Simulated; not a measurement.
# PaNa3F8, r2SCAN: a self-consistent calculation at fixed positions

Program: an electronic-structure code (development build), plane waves with its own PAW datasets. The cell is a known structure type with other elements put in, at an estimated volume, with no exact symmetry. It was generated, and needn't be a real material.

## Input

Lengths are in Å, energies in eV and positions fractional. Keys for the starting density, mixing and convergence are left out.

```yaml
crystal:
  lattice:
    - [0.03831939, 5.76820037, 0.05151651]
    - [5.51778036, 0.03831939, -0.07349358]
    - [2.85130931, 2.85190853, -5.51601893]
  atoms:
    - { symbol: Pa, position: [0.961352, 0.985899, 0.016593] }
    - { symbol: Na, position: [0.26017, 0.750761, 0.501315] }
    - { symbol: Na, position: [0.785142, 0.284842, 0.485423] }
    - { symbol: Na, position: [0.542903, 0.527841, 0.986053] }
    - { symbol: F, position: [0.310028, 0.323411, 0.780826] }
    - { symbol: F, position: [0.316939, 0.865281, 0.777717] }
    - { symbol: F, position: [0.915768, 0.927724, 0.704358] }
    - { symbol: F, position: [0.845806, 0.3832, 0.787322] }
    - { symbol: F, position: [0.678702, 0.088462, 0.253829] }
    - { symbol: F, position: [0.648979, 0.655309, 0.226079] }
    - { symbol: F, position: [0.150262, 0.583055, 0.235012] }
    - { symbol: F, position: [0.088485, 0.084744, 0.287954] }
kpoints:
  mp_grid: { grid: [4, 4, 3], shift: [0.5, 0.5, 0.5] }
magnetization:
  spin_polarized: false
scf:
  occupations: { method: gaussian, width: 0.0475 }
  lower_state_search: "off"
hamiltonian:
  pseudopotentials: { kind: paw }
  xc: r2scan
basis:
  ecutwfc: 500
```

## Result

- Free energy: -24619.1751 eV per cell, -2051.5979 eV per atom (its zero depends on the PAW datasets)
- Energy extrapolated to zero smearing: -24619.1751 eV per cell
- Valence electrons: 96
- k-points at the start of the run: 24
- Spin: not polarised

Electrons near each atom are the smooth valence density's integral over a sphere (radii in Å: Pa 1.40, Na 1.40, F 0.96). The spheres may overlap, only waves up to 11 Å⁻¹ are summed, and the values aren't ionic charges.

| Atom | Electrons |
|---|---|
| Pa 1 | 9.60 |
| Na 2 | 8.28 |
| Na 3 | 8.36 |
| Na 4 | 8.35 |
| F 5 | 6.72 |
| F 6 | 6.71 |
| F 7 | 6.71 |
| F 8 | 6.73 |
| F 9 | 6.78 |
| F 10 | 6.78 |
| F 11 | 6.70 |
| F 12 | 6.70 |

Long-wave Fourier components of the smooth valence density, as its integral over the cell times exp(-iG·r), in electrons:

| h k l | d, Å | Re | Im |
|---|---|---|---|
| 0 0 1 | 5.503 | 2.84 | -1.18 |
| 1 0 0 | 5.148 | 9.09 | 2.75 |
| 1 0 1 | 5.070 | 2.72 | 3.02 |
| 0 1 1 | 4.985 | 0.52 | 0.98 |
| 0 1 0 | 4.879 | 3.13 | 1.68 |
| 1 1 1 | 4.014 | 0.35 | 1.69 |
| 1 -1 0 | 3.959 | 1.12 | 4.46 |
| 1 -1 -1 | 3.263 | 14.3 | -0.37 |
| 1 1 2 | 3.253 | 29.7 | -3.18 |
| 1 1 0 | 3.233 | 27.4 | -5.59 |
| 1 -1 1 | 3.166 | 29.4 | -0.98 |
| 1 0 -1 | 3.122 | -11.2 | 2.41 |
| 0 1 2 | 3.093 | 1.76 | -0.36 |
| 1 0 2 | 3.070 | -2.28 | 1.45 |

This state isn't known to be the ground state.
